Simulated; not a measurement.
# Y2Cu2O8, RPBE: a self-consistent calculation at fixed positions

Program: an electronic-structure code (development build), plane waves with its own PAW datasets. The cell is a known structure type with other elements put in, at an estimated volume. It was generated, and needn't be a real material.

## Input

Lengths are in Å, energies in eV and positions fractional. Keys for the starting density, mixing and convergence are left out.

```yaml
crystal:
  lattice:
    - [-3.50941917, 3.50941917, 3.10071055]
    - [3.50941917, -3.50941917, 3.10071055]
    - [3.50941917, 3.50941917, -3.10071055]
  atoms:
    - { symbol: "Y", position: [0.875, 0.125, 0.75], spin: 0.0 }
    - { symbol: "Y", position: [0.125, 0.875, 0.25], spin: 0.0 }
    - { symbol: Cu, position: [0.625, 0.375, 0.25], spin: 1.0 }
    - { symbol: Cu, position: [0.375, 0.625, 0.75], spin: -1.0 }
    - { symbol: O, position: [0.635, 0.2008, 0.4342], spin: 0.0 }
    - { symbol: O, position: [0.2008, 0.2666, 0.5658], spin: 0.0 }
    - { symbol: O, position: [0.2666, 0.2008, 0.0658], spin: 0.0 }
    - { symbol: O, position: [0.2008, 0.635, 0.9342], spin: 0.0 }
    - { symbol: O, position: [0.365, 0.7992, 0.5658], spin: 0.0 }
    - { symbol: O, position: [0.7992, 0.365, 0.0658], spin: 0.0 }
    - { symbol: O, position: [0.7334, 0.7992, 0.9342], spin: 0.0 }
    - { symbol: O, position: [0.7992, 0.7334, 0.4342], spin: 0.0 }
kpoints:
  mp_grid: { grid: [4, 4, 4], shift: [0.0, 0.0, 0.0] }
magnetization:
  spin_polarized: true
scf:
  occupations: { method: fermi_dirac, width: 0.0517 }
hamiltonian:
  pseudopotentials: { kind: paw }
  xc: rpbe
basis:
  ecutwfc: 420
```

## Result

- Free energy: -25518.9742 eV per cell, -2126.5812 eV per atom (its zero depends on the PAW datasets)
- Energy extrapolated to zero smearing: -25518.9308 eV per cell
- Valence electrons: 108
- k-points at the start of the run: 13
- Spin: collinear
- Total spin moment of the cell: about 0.0 μB

Electrons near each atom are the smooth valence density's integral over a sphere (radii in Å: Y 1.40, Cu 1.40, O 0.95). The spheres may overlap, only waves up to 11 Å⁻¹ are summed, and the values aren't ionic charges. The spin moments are the program's own, from other spheres that don't overlap.

| Atom | Electrons | Spin moment, μB |
|---|---|---|
| Y 1 | 8.99 | 0.01 |
| Y 2 | 8.99 | -0.01 |
| Cu 3 | 21.32 | 0.48 |
| Cu 4 | 21.32 | -0.48 |
| O 5 | 5.69 | 0.17 |
| O 6 | 5.69 | -0.17 |
| O 7 | 5.69 | 0.17 |
| O 8 | 5.69 | -0.17 |
| O 9 | 5.69 | -0.17 |
| O 10 | 5.69 | 0.17 |
| O 11 | 5.69 | -0.17 |
| O 12 | 5.69 | 0.17 |

Long-wave Fourier components of the smooth valence density, as its integral over the cell times exp(-iG·r), in electrons:

| h k l | d, Å | Re | Im |
|---|---|---|---|
| 0 1 -1 | 4.647 | 14.2 | 0.00 |
| 1 0 0 | 4.647 | -14.2 | 0.00 |
| 0 1 0 | 4.647 | -14.2 | 0.00 |
| 1 0 -1 | 4.647 | -14.2 | 0.00 |
| 1 -1 1 | 3.509 | -48.8 | 0.00 |
| 1 -1 -1 | 3.509 | 48.8 | 0.00 |
| 1 0 1 | 2.801 | 22.6 | 0.00 |
| 0 1 1 | 2.801 | -22.6 | 0.00 |
| 0 1 -2 | 2.801 | 22.6 | 0.00 |
| 1 0 -2 | 2.801 | 22.6 | 0.00 |
| 1 -2 1 | 2.801 | 22.6 | 0.00 |
| 2 -1 0 | 2.801 | 22.6 | 0.00 |
| 1 -2 0 | 2.801 | 22.6 | 0.00 |
| 2 -1 -1 | 2.801 | -22.6 | 0.00 |

This state isn't known to be the ground state.
